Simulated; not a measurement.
# F6CrHg, PBE: a self-consistent calculation at fixed positions

Program: an electronic-structure code (development build), plane waves with its own PAW datasets. The cell is disordered. It was generated, and needn't be a real material.

## Input

Lengths are in Å, energies in eV and positions fractional. Keys for the starting density, mixing and convergence are left out.

```yaml
crystal:
  lattice:
    - [4.996453, -0.464985, -0.586494]
    - [0.0879, 4.643522, -0.530874]
    - [0.157308, -0.239482, 4.866905]
  atoms:
    - { symbol: F, position: [0.852296, 0.744479, 0.853325] }
    - { symbol: F, position: [0.961826, 0.107036, 0.131669] }
    - { symbol: F, position: [0.75597, 0.646585, 0.43843] }
    - { symbol: F, position: [0.454326, 0.783636, 0.767622] }
    - { symbol: F, position: [0.612625, 0.077835, 0.403593] }
    - { symbol: F, position: [0.69297, 0.425365, 0.036347] }
    - { symbol: Cr, position: [0.252814, 0.633293, 0.230413] }
    - { symbol: Hg, position: [0.120034, 0.19095, 0.657101] }
kpoints:
  mp_grid: { grid: [4, 4, 4], shift: [0.5, 0.0, 0.0] }
magnetization:
  spin_polarized: false
scf:
  occupations: { method: fermi_dirac }
  lower_state_search: "off"
hamiltonian:
  pseudopotentials: { kind: paw }
  xc: pbe
basis:
  ecutwfc: 420
```

## Result

- Free energy: -22024.2802 eV per cell, -2753.0350 eV per atom (its zero depends on the PAW datasets)
- Energy extrapolated to zero smearing: -22023.9910 eV per cell
- Valence electrons: 76
- k-points at the start of the run: 32
- Spin: not polarised

Electrons near each atom are the smooth valence density's integral over a sphere (radii in Å: F 0.96, Cr 1.40, Hg 1.40). The spheres may overlap, only waves up to 11 Å⁻¹ are summed, and the values aren't ionic charges.

| Atom | Electrons |
|---|---|
| F 1 | 6.44 |
| F 2 | 6.50 |
| F 3 | 6.45 |
| F 4 | 6.50 |
| F 5 | 6.49 |
| F 6 | 6.45 |
| Cr 7 | 12.23 |
| Hg 8 | 18.19 |

Long-wave Fourier components of the smooth valence density, as its integral over the cell times exp(-iG·r), in electrons:

| h k l | d, Å | Re | Im |
|---|---|---|---|
| 1 0 0 | 5.022 | 8.66 | -1.34 |
| 0 0 1 | 4.792 | -3.65 | 1.52 |
| 0 1 0 | 4.601 | 0.56 | 1.09 |
| 0 1 -1 | 3.636 | -11.6 | -2.92 |
| 1 0 -1 | 3.635 | -1.60 | -0.21 |
| 1 -1 0 | 3.524 | 8.58 | 10.7 |
| 1 0 1 | 3.320 | 3.73 | 8.54 |
| 1 1 0 | 3.275 | 0.70 | -12.5 |
| 0 1 1 | 3.072 | -1.91 | 12.0 |
| 1 1 -1 | 2.960 | -3.95 | 17.4 |
| 1 -1 1 | 2.931 | -1.50 | 11.9 |
| 1 -1 -1 | 2.755 | -3.39 | -18.4 |
| 2 0 0 | 2.511 | -8.17 | -8.47 |
| 1 1 1 | 2.504 | 27.4 | -12.1 |

This state isn't known to be the ground state.
